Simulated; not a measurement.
# S4Sr2Co2, r2SCAN: a self-consistent calculation at fixed positions

Program: an electronic-structure code (development build), plane waves with its own PAW datasets. The cell is a known structure type with other elements put in, at an estimated volume. It was generated, and needn't be a real material.

## Input

Lengths are in Å, energies in eV and positions fractional. Keys for the starting density, mixing and convergence are left out.

```yaml
crystal:
  lattice:
    - [0.0, 0.0, 5.627863]
    - [6.51373101, 0.0, 0.0]
    - [3.25686551, 5.64349685, -2.8139315]
  atoms:
    - { symbol: S, position: [0.865, 0.085, 0.23] }
    - { symbol: S, position: [0.635, 0.915, 0.77] }
    - { symbol: S, position: [0.135, 0.315, 0.77] }
    - { symbol: S, position: [0.365, 0.685, 0.23] }
    - { symbol: Sr, position: [0.28, 0.72, 0.56] }
    - { symbol: Sr, position: [0.72, 0.28, 0.44] }
    - { symbol: Co, position: [0.0, 0.0, 0.0] }
    - { symbol: Co, position: [0.5, 0.0, 0.0] }
kpoints:
  mp_grid: { grid: [4, 3, 3], shift: [0.5, 0.0, 0.0] }
magnetization:
  spin_polarized: false
scf:
  occupations: { method: cold, width: 0.0362 }
  lower_state_search: "off"
hamiltonian:
  pseudopotentials: { kind: paw }
  xc: r2scan
basis:
  ecutwfc: 500
```

## Result

- Free energy: -21002.9066 eV per cell, -2625.3633 eV per atom (its zero depends on the PAW datasets)
- Energy extrapolated to zero smearing: -21002.9057 eV per cell
- Valence electrons: 78
- k-points at the start of the run: 12
- Spin: not polarised

Electrons near each atom are the smooth valence density's integral over a sphere (radii in Å: S 1.32, Sr 1.40, Co 1.39). The spheres may overlap, only waves up to 11 Å⁻¹ are summed, and the values aren't ionic charges.

| Atom | Electrons |
|---|---|
| S 1 | 5.45 |
| S 2 | 5.45 |
| S 3 | 5.45 |
| S 4 | 5.45 |
| Sr 5 | 8.21 |
| Sr 6 | 8.21 |
| Co 7 | 16.68 |
| Co 8 | 16.61 |

Long-wave Fourier components of the smooth valence density, as its integral over the cell times exp(-iG·r), in electrons:

| h k l | d, Å | Re | Im |
|---|---|---|---|
| 0 0 1 | 5.644 | 19.1 | 0.00 |
| 0 1 0 | 5.642 | 32.4 | 0.00 |
| 0 1 1 | 5.642 | 32.4 | 0.00 |
| 1 0 0 | 5.037 | -2.60 | 0.00 |
| 1 0 -1 | 5.037 | -2.60 | 0.00 |
| 1 1 0 | 4.258 | 12.8 | 0.00 |
| 1 -1 -1 | 4.258 | 12.8 | 0.00 |
| 1 -1 0 | 3.399 | -9.94 | 12.3 |
| 1 1 1 | 3.399 | -9.94 | -12.3 |
| 1 1 -1 | 3.399 | -9.94 | 12.3 |
| 1 -1 -2 | 3.399 | -9.94 | -12.3 |
| 0 1 -1 | 3.258 | 29.2 | 0.00 |
| 0 1 2 | 3.258 | 29.2 | 0.00 |
| 0 2 1 | 3.257 | 26.5 | 0.00 |

This state isn't known to be the ground state.
